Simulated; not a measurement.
# YbIn, a composed functional: a self-consistent calculation at fixed positions

Program: an electronic-structure code (development build), plane waves with its own PAW datasets. The cell matches entry 1538827 of the Crystallography Open Database, at 1.019 times its volume per atom.

## Input

Lengths are in Å, energies in eV and positions fractional. Keys for the starting density, mixing and convergence are left out.

```yaml
crystal:
  lattice:
    - [3.83153004, 0.0, 0.0]
    - [0.0, 3.83153004, 0.0]
    - [0.0, 0.0, 3.83153004]
  atoms:
    - { symbol: Yb, position: [0.5, 0.5, 0.5] }
    - { symbol: In, position: [0.0, 0.0, 0.0] }
kpoints:
  mp_grid: { grid: [5, 5, 5], shift: [0.0, 0.0, 0.0] }
magnetization:
  spin_polarized: false
scf:
  occupations: { method: fermi_dirac }
  lower_state_search: "off"
hamiltonian:
  pseudopotentials: { kind: paw }
  xc: { exchange: b88, correlation: lda }
basis:
  ecutwfc: 420
```

## Result

- Free energy: -19584.6223 eV per cell, -9792.3111 eV per atom (its zero depends on the PAW datasets)
- Energy extrapolated to zero smearing: -19584.5717 eV per cell
- Valence electrons: 37
- k-points at the start of the run: 10
- Spin: not polarised

Electrons near each atom are the smooth valence density's integral over a sphere (radii in Å: Yb 1.40, In 1.40). The spheres may overlap, only waves up to 11 Å⁻¹ are summed, and the values aren't ionic charges.

| Atom | Electrons |
|---|---|
| Yb 1 | 22.03 |
| In 2 | 11.54 |

Long-wave Fourier components of the smooth valence density, as its integral over the cell times exp(-iG·r), in electrons:

| h k l | d, Å | Re | Im |
|---|---|---|---|
| 0 0 1 | 3.832 | -9.43 | 0.00 |
| 0 1 0 | 3.832 | -9.43 | 0.00 |
| 1 0 0 | 3.832 | -9.43 | 0.00 |
| 0 1 1 | 2.709 | 22.3 | 0.00 |
| 0 1 -1 | 2.709 | 22.3 | 0.00 |
| 1 0 1 | 2.709 | 22.3 | 0.00 |
| 1 0 -1 | 2.709 | 22.3 | 0.00 |
| 1 1 0 | 2.709 | 22.3 | 0.00 |
| 1 -1 0 | 2.709 | 22.3 | 0.00 |
| 1 1 1 | 2.212 | -7.90 | 0.00 |
| 1 1 -1 | 2.212 | -7.90 | 0.00 |
| 1 -1 1 | 2.212 | -7.90 | 0.00 |
| 1 -1 -1 | 2.212 | -7.90 | 0.00 |
| 0 0 2 | 1.916 | 15.8 | 0.00 |

This state isn't known to be the ground state.
